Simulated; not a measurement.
# H3CaNi, PBE: a self-consistent calculation at fixed positions

Program: an electronic-structure code (development build), plane waves with its own PAW datasets. The cell is a slab in vacuum. It was generated, and needn't be a real material.

## Input

Lengths are in Å, energies in eV and positions fractional. Keys for the starting density, mixing and convergence are left out.

```yaml
crystal:
  lattice:
    - [3.598864, 0.0, 0.0]
    - [-0.023667, 3.591678, 0.0]
    - [0.0, 0.0, 18.84650922]
  atoms:
    - { symbol: H, position: [0.002447, 0.506375, 0.45255387] }
    - { symbol: H, position: [0.005359, 0.005297, 0.54773318] }
    - { symbol: H, position: [0.506109, 0.001862, 0.4523599] }
    - { symbol: Ca, position: [0.521234, 0.498018, 0.5489881] }
    - { symbol: Ni, position: [0.007353, 0.979457, 0.4510119] }
kpoints:
  mp_grid: { grid: [5, 5, 1], shift: [0.0, 0.0, 0.0] }
magnetization:
  spin_polarized: false
scf:
  occupations: { method: fermi_dirac, width: 0.0335 }
  lower_state_search: "off"
hamiltonian:
  pseudopotentials: { kind: paw }
  xc: pbe
efield:
  axis: 3
  dipole_correction: true
  amplitude: -0.076
basis:
  ecutwfc: 420
```

## Result

- Free energy: -7704.3133 eV per cell, -1540.8627 eV per atom (its zero depends on the PAW datasets)
- Energy extrapolated to zero smearing: -7704.3043 eV per cell
- Valence electrons: 31
- k-points at the start of the run: 13
- Spin: not polarised

Electrons near each atom are the smooth valence density's integral over a sphere (radii in Å: H 0.66, Ca 1.40, Ni 1.38). The spheres may overlap, only waves up to 11 Å⁻¹ are summed, and the values aren't ionic charges.

| Atom | Electrons |
|---|---|
| H 1 | 0.65 |
| H 2 | 0.62 |
| H 3 | 0.64 |
| Ca 4 | 8.41 |
| Ni 5 | 17.51 |

Long-wave Fourier components of the smooth valence density, as its integral over the cell times exp(-iG·r), in electrons:

| h k l | d, Å | Re | Im |
|---|---|---|---|
| 0 0 1 | 18.846 | -29.2 | -2.77 |
| 0 0 2 | 9.423 | 24.2 | 5.35 |
| 0 0 3 | 6.282 | -17.0 | -7.44 |
| 0 0 4 | 4.712 | 8.91 | 8.73 |
| 0 0 5 | 3.769 | -1.04 | -9.06 |
| 1 0 0 | 3.599 | 9.16 | 0.17 |
| 0 1 0 | 3.592 | 9.00 | 1.82 |
| 1 0 1 | 3.535 | -9.14 | -6.09 |
| 1 0 -1 | 3.535 | -8.26 | 5.79 |
| 0 1 1 | 3.528 | -7.93 | -7.64 |
| 0 1 -1 | 3.528 | -9.14 | 4.19 |
| 1 0 2 | 3.362 | 8.18 | 11.2 |
| 1 0 -2 | 3.362 | 6.55 | -11.0 |
| 0 1 2 | 3.356 | 6.09 | 12.5 |

This state isn't known to be the ground state.
